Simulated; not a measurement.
# Cr2As2, r2SCAN +U: a self-consistent calculation at fixed positions

Program: an electronic-structure code (development build), plane waves with its own PAW datasets. The cell is a known structure type with other elements put in, at an estimated volume. It was generated, and needn't be a real material.

## Input

Lengths are in Å, energies in eV and positions fractional. Keys for the starting density, mixing and convergence are left out.

```yaml
crystal:
  lattice:
    - [5.12205912, 2.56102956, 2.56102956]
    - [2.56102956, 5.12205912, 2.56102956]
    - [2.56102956, 2.56102956, 5.12205912]
  atoms:
    - { symbol: Cr, position: [0.0, 0.0, 0.0], spin: 3.0 }
    - { symbol: Cr, position: [0.5, 0.5, 0.5], spin: 3.0 }
    - { symbol: As, position: [0.25, 0.25, 0.25] }
    - { symbol: As, position: [0.75, 0.75, 0.75] }
kpoints:
  mp_grid: { grid: [6, 6, 6], shift: [0.5, 0.5, 0.5] }
magnetization:
  spin_polarized: true
scf:
  occupations: { method: gaussian, width: 0.0419 }
hamiltonian:
  pseudopotentials: { kind: paw }
  xc: r2scan
  hubbard:
    projectors: all-electron-ortho-atomic
    sites: [{ species: Cr, l: d, u_eff: 2.0 }]
basis:
  ecutwfc: 500
```

## Result

- Free energy: -16493.4397 eV per cell, -4123.3599 eV per atom (its zero depends on the PAW datasets)
- Energy extrapolated to zero smearing: -16493.4390 eV per cell
- Valence electrons: 58
- k-points at the start of the run: 28
- Spin: collinear
- Total spin moment of the cell: about 6.1 μB

Electrons near each atom are the smooth valence density's integral over a sphere (radii in Å: Cr 1.40, As 1.40). The spheres may overlap, only waves up to 11 Å⁻¹ are summed, and the values aren't ionic charges. The spin moments are the program's own, from other spheres that don't overlap.

| Atom | Electrons | Spin moment, μB |
|---|---|---|
| Cr 1 | 13.27 | 3.21 |
| Cr 2 | 13.27 | 3.21 |
| As 3 | 14.37 | -0.31 |
| As 4 | 14.37 | -0.31 |

Long-wave Fourier components of the smooth valence density, as the integral over the cell of the density times exp(-iG·r), in electrons:

| h k l | d, Å | Re | Im |
|---|---|---|---|
| 2 2 2 | 2.957 | -1.45 | 0.00 |
| 0 1 1 | 2.957 | -1.45 | 0.00 |
| 1 0 1 | 2.957 | -1.45 | 0.00 |
| 1 1 0 | 2.957 | -1.45 | 0.00 |
| 1 1 2 | 2.561 | 34.7 | 0.00 |
| 1 2 1 | 2.561 | 34.7 | 0.00 |
| 2 1 1 | 2.561 | 34.7 | 0.00 |
| 2 3 3 | 1.811 | 24.7 | 0.00 |
| 3 3 2 | 1.811 | 24.7 | 0.00 |
| 0 1 -1 | 1.811 | 24.7 | 0.00 |
| 1 0 -1 | 1.811 | 24.7 | 0.00 |
| 1 -1 0 | 1.811 | 24.7 | 0.00 |
| 3 2 3 | 1.811 | 24.7 | 0.00 |
| 1 2 3 | 1.544 | -0.96 | 0.00 |

This state isn't known to be the ground state.
